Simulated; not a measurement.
# Th2Sb4, HSE06: a self-consistent calculation at fixed positions

Program: an electronic-structure code (development build), plane waves with its own PAW datasets. The cell is a known structure type with other elements put in, then strained and with its atoms displaced. It was generated, and needn't be a real material.

## Input

Lengths are in Å, energies in eV and positions fractional. Keys for the starting density, mixing and convergence are left out.

```yaml
crystal:
  lattice:
    - [2.509795, 4.317675, 0.00476]
    - [-2.486359, 4.304144, 0.003931]
    - [0.001279, 0.00774, 7.719027]
  atoms:
    - { symbol: Th, position: [0.015787, 0.974177, 0.242741] }
    - { symbol: Th, position: [0.988389, 0.995315, 0.743728] }
    - { symbol: Sb, position: [0.35274, 0.30291, 0.465717] }
    - { symbol: Sb, position: [0.691693, 0.647822, 0.965889] }
    - { symbol: Sb, position: [0.370525, 0.358991, 0.050603] }
    - { symbol: Sb, position: [0.657525, 0.670552, 0.550917] }
kpoints:
  mp_grid: { grid: [3, 3, 1], shift: [0, 0, 0] }
magnetization:
  spin_polarized: false
scf:
  occupations: { method: fermi_dirac, width: 0.0171 }
hamiltonian:
  pseudopotentials: { kind: paw }
  xc: hse06
basis:
  ecutwfc: 420
```

## Result

The hybrid ran on the mesh above. Its free energy and density were then corrected to a 4×4×3 mesh, by adding the change that a PBE run showed between the two meshes.

- Free energy: -52428.3448 eV per cell, -8738.0575 eV per atom (its zero depends on the PAW datasets)
- Valence electrons: 84
- k-points at the start of the run: 5
- Spin: not polarised

Electrons near each atom are the smooth valence density's integral over a sphere (radii in Å: Th 1.40, Sb 1.40). The spheres may overlap, only waves up to 11 Å⁻¹ are summed, and the values aren't ionic charges.

| Atom | Electrons |
|---|---|
| Th 1 | 8.49 |
| Th 2 | 8.47 |
| Sb 3 | 13.21 |
| Sb 4 | 13.24 |
| Sb 5 | 13.28 |
| Sb 6 | 13.23 |

Long-wave Fourier components of the smooth valence density, as its integral over the cell times exp(-iG·r), in electrons:

| h k l | d, Å | Re | Im |
|---|---|---|---|
| 0 0 1 | 7.719 | 0.08 | 0.01 |
| 1 0 0 | 4.333 | -11.8 | 2.62 |
| 0 1 0 | 4.313 | -9.98 | 0.80 |
| 1 1 0 | 4.311 | -6.02 | 2.19 |
| 0 0 2 | 3.860 | 25.0 | -4.83 |
| 1 0 1 | 3.780 | -8.84 | 3.19 |
| 1 0 -1 | 3.776 | 11.1 | 1.15 |
| 1 1 1 | 3.767 | 13.4 | 0.40 |
| 0 1 1 | 3.766 | -12.9 | 1.44 |
| 0 1 -1 | 3.764 | 4.27 | 1.50 |
| 1 1 -1 | 3.760 | -6.02 | 2.66 |
| 1 0 2 | 2.884 | -22.6 | 4.18 |
| 1 0 -2 | 2.880 | -22.7 | -0.43 |
| 1 1 2 | 2.878 | -18.6 | -1.41 |

This state isn't known to be the ground state.
